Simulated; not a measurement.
# PbCsCl3, revPBE: a self-consistent calculation at fixed positions

Program: an electronic-structure code (development build), plane waves with its own PAW datasets. The cell is a known structure type with other elements put in, at an estimated volume. It was generated, and needn't be a real material.

## Input

Lengths are in Å, energies in eV and positions fractional. Keys for the starting density, mixing and convergence are left out.

```yaml
crystal:
  lattice:
    - [5.433979, 0.0, 0.0]
    - [0.0, 5.433979, 0.0]
    - [0.0, 0.0, 5.433979]
  atoms:
    - { symbol: Pb, position: [0.5, 0.5, 0.5] }
    - { symbol: Cs, position: [0.0, 0.0, 0.0] }
    - { symbol: Cl, position: [0.0, 0.5, 0.5] }
    - { symbol: Cl, position: [0.5, 0.0, 0.5] }
    - { symbol: Cl, position: [0.5, 0.5, 0.0] }
kpoints:
  mp_grid: { grid: [4, 4, 4], shift: [0.5, 0.5, 0.5] }
magnetization:
  spin_polarized: false
scf:
  occupations: { method: gaussian, width: 0.084 }
  lower_state_search: "off"
hamiltonian:
  pseudopotentials: { kind: paw }
  xc: revpbe
basis:
  ecutwfc: 420
```

## Result

- Free energy: -20848.7179 eV per cell, -4169.7436 eV per atom (its zero depends on the PAW datasets)
- Energy extrapolated to zero smearing: -20848.7179 eV per cell
- Valence electrons: 44
- k-points at the start of the run: 4
- Spin: not polarised

Electrons near each atom are the smooth valence density's integral over a sphere (radii in Å: Pb 1.40, Cs 1.40, Cl 1.28). The spheres may overlap, only waves up to 11 Å⁻¹ are summed, and the values aren't ionic charges.

| Atom | Electrons |
|---|---|
| Pb 1 | 11.96 |
| Cs 2 | 6.69 |
| Cl 3 | 6.26 |
| Cl 4 | 6.26 |
| Cl 5 | 6.26 |

Long-wave Fourier components of the smooth valence density, as its integral over the cell times exp(-iG·r), in electrons:

| h k l | d, Å | Re | Im |
|---|---|---|---|
| 0 0 1 | 5.434 | -10.7 | 0.00 |
| 0 1 0 | 5.434 | -10.7 | 0.00 |
| 1 0 0 | 5.434 | -10.7 | 0.00 |
| 0 1 1 | 3.842 | 8.92 | 0.00 |
| 0 1 -1 | 3.842 | 8.92 | 0.00 |
| 1 0 1 | 3.842 | 8.92 | 0.00 |
| 1 0 -1 | 3.842 | 8.92 | 0.00 |
| 1 1 0 | 3.842 | 8.92 | 0.00 |
| 1 -1 0 | 3.842 | 8.92 | 0.00 |
| 1 1 1 | 3.137 | 6.79 | 0.00 |
| 1 1 -1 | 3.137 | 6.79 | 0.00 |
| 1 -1 1 | 3.137 | 6.79 | 0.00 |
| 1 -1 -1 | 3.137 | 6.79 | 0.00 |
| 0 0 2 | 2.717 | 18.2 | 0.00 |

This state isn't known to be the ground state.
